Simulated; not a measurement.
# Ca2Sb2Cu2, PBE +U: a self-consistent calculation at fixed positions

Program: an electronic-structure code (development build), plane waves with its own PAW datasets. The cell is strained, with displaced atoms. It was generated, and needn't be a real material.

## Input

Lengths are in Å, energies in eV and positions fractional. Keys for the starting density, mixing and convergence are left out.

```yaml
crystal:
  lattice:
    - [4.173553, -0.03289, -0.033794]
    - [-2.11526, 3.740922, 0.043268]
    - [-0.061848, 0.05573, 7.974664]
  atoms:
    - { symbol: Ca, position: [0.011366, 0.024501, 0.987956] }
    - { symbol: Ca, position: [0.010396, 0.004042, 0.485525] }
    - { symbol: Sb, position: [0.393673, 0.67515, 0.742962] }
    - { symbol: Sb, position: [0.750926, 0.399367, 0.249211] }
    - { symbol: Cu, position: [0.392935, 0.704507, 0.228965], spin: 1.0 }
    - { symbol: Cu, position: [0.695711, 0.320641, 0.753124], spin: 1.0 }
kpoints:
  mp_grid: { grid: [5, 5, 3], shift: [0.0, 0.5, 0.5] }
magnetization:
  spin_polarized: true
  magnetic_field: -4.32
scf:
  occupations: { method: methfessel_paxton, width: 0.0225 }
  lower_state_search: "off"
hamiltonian:
  pseudopotentials: { kind: paw }
  xc: pbe
  hubbard:
    projectors: all-electron-ortho-atomic
    sites: [{ l: d, u_eff: 2.36, site: 4 }, { l: d, u_eff: 2.36, site: 5 }]
basis:
  ecutwfc: 420
```

## Result

- Free energy: -29855.7034 eV per cell, -4975.9506 eV per atom (its zero depends on the PAW datasets)
- Energy extrapolated to zero smearing: -29855.7035 eV per cell
- Valence electrons: 88
- k-points at the start of the run: 38
- Spin: collinear, with every site's spin moment under 0.01 μB

Electrons near each atom are the smooth valence density's integral over a sphere (radii in Å: Ca 1.40, Sb 1.40, Cu 1.40). The spheres may overlap, only waves up to 11 Å⁻¹ are summed, and the values aren't ionic charges.

| Atom | Electrons |
|---|---|
| Ca 1 | 8.56 |
| Ca 2 | 8.54 |
| Sb 3 | 13.47 |
| Sb 4 | 13.49 |
| Cu 5 | 18.89 |
| Cu 6 | 18.87 |

Long-wave Fourier components of the smooth valence density, as the integral over the cell of the density times exp(-iG·r), in electrons:

| h k l | d, Å | Re | Im |
|---|---|---|---|
| 0 0 1 | 7.973 | 2.23 | 0.01 |
| 0 0 2 | 3.987 | -40.0 | -2.37 |
| 0 1 0 | 3.724 | -11.4 | 2.87 |
| 1 -1 0 | 3.664 | -12.3 | 5.61 |
| 1 0 0 | 3.617 | -12.7 | 8.09 |
| 0 1 1 | 3.392 | 13.4 | 1.55 |
| 0 1 -1 | 3.356 | -14.6 | -0.61 |
| 1 -1 -1 | 3.356 | -8.28 | 3.24 |
| 1 -1 1 | 3.304 | 6.53 | 0.63 |
| 1 0 -1 | 3.302 | 6.78 | 0.32 |
| 1 0 1 | 3.285 | -9.44 | -1.70 |
| 0 1 2 | 2.740 | 35.0 | -0.80 |
| 1 -1 -2 | 2.726 | 27.1 | -6.70 |
| 0 1 -2 | 2.703 | 25.2 | -6.49 |

This state isn't known to be the ground state.
